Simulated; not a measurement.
# O10RbNb3Sr2, r2SCAN: a self-consistent calculation at fixed positions

Program: an electronic-structure code (development build), plane waves with its own PAW datasets. The cell is a slab in vacuum. It was generated, and needn't be a real material.

## Input

Lengths are in Å, energies in eV and positions fractional. Keys for the starting density, mixing and convergence are left out.

```yaml
crystal:
  lattice:
    - [15.397243, 0.0, 0.0]
    - [0.022478, 3.89325, 0.0]
    - [0.0, 0.0, 13.396347]
  atoms:
    - { symbol: O, position: [0.270071, 0.976997, 0.213428] }
    - { symbol: O, position: [0.256736, 0.510221, 0.072235] }
    - { symbol: O, position: [0.732265, 0.007081, 0.225451] }
    - { symbol: O, position: [0.733538, 0.5245, 0.070179] }
    - { symbol: O, position: [0.398412, 0.011515, 0.071429] }
    - { symbol: O, position: [0.597643, 0.99479, 0.069366] }
    - { symbol: Rb, position: [0.500597, 0.480414, 0.218599] }
    - { symbol: O, position: [0.994415, 0.006387, 0.215228] }
    - { symbol: O, position: [0.005174, 0.506588, 0.066024] }
    - { symbol: Nb, position: [0.997644, 0.003404, 0.069851] }
    - { symbol: Nb, position: [0.283536, 0.003436, 0.072403] }
    - { symbol: Nb, position: [0.710111, 0.009882, 0.074886] }
    - { symbol: Sr, position: [0.14697, 0.511217, 0.219661] }
    - { symbol: Sr, position: [0.851604, 0.500186, 0.21776] }
    - { symbol: O, position: [0.124591, 0.994074, 0.07474] }
    - { symbol: O, position: [0.870685, 0.995229, 0.07215] }
kpoints:
  mp_grid: { grid: [2, 5, 1], shift: [0.0, 0.5, 0.0] }
magnetization:
  spin_polarized: false
scf:
  occupations: { method: fermi_dirac }
  lower_state_search: "off"
hamiltonian:
  pseudopotentials: { kind: paw }
  xc: r2scan
basis:
  ecutwfc: 500
```

## Result

- Free energy: -29778.6514 eV per cell, -1861.1657 eV per atom (its zero depends on the PAW datasets)
- Energy extrapolated to zero smearing: -29778.6514 eV per cell
- Valence electrons: 128
- k-points at the start of the run: 6
- Spin: not polarised

Electrons near each atom are the smooth valence density's integral over a sphere (radii in Å: O 0.95, Rb 1.40, Nb 1.40, Sr 1.40). The spheres may overlap, only waves up to 11 Å⁻¹ are summed, and the values aren't ionic charges.

| Atom | Electrons |
|---|---|
| O 1 | 5.67 |
| O 2 | 5.78 |
| O 3 | 5.60 |
| O 4 | 5.78 |
| O 5 | 5.72 |
| O 6 | 5.75 |
| Rb 7 | 7.42 |
| O 8 | 5.65 |
| O 9 | 5.81 |
| Nb 10 | 12.00 |
| Nb 11 | 12.12 |
| Nb 12 | 12.07 |
| Sr 13 | 7.96 |
| Sr 14 | 7.96 |
| O 15 | 5.70 |
| O 16 | 5.69 |

Long-wave Fourier components of the smooth valence density, as its integral over the cell times exp(-iG·r), in electrons:

| h k l | d, Å | Re | Im |
|---|---|---|---|
| 1 0 0 | 15.397 | 17.9 | 0.18 |
| 0 0 1 | 13.396 | 80.5 | -78.8 |
| 1 0 1 | 10.107 | 11.2 | -11.8 |
| 1 0 -1 | 10.107 | 10.5 | 10.9 |
| 2 0 0 | 7.699 | -14.0 | -0.96 |
| 0 0 2 | 6.698 | 7.74 | -73.9 |
| 2 0 1 | 6.675 | -9.94 | 7.25 |
| 2 0 -1 | 6.675 | -9.43 | -9.14 |
| 1 0 2 | 6.142 | -0.77 | -10.7 |
| 1 0 -2 | 6.142 | 0.76 | 9.37 |
| 3 0 0 | 5.132 | 15.0 | 0.95 |
| 2 0 2 | 5.053 | -2.94 | 8.19 |
| 2 0 -2 | 5.053 | -1.72 | -10.2 |
| 3 0 1 | 4.793 | 20.2 | -0.21 |

This state isn't known to be the ground state.
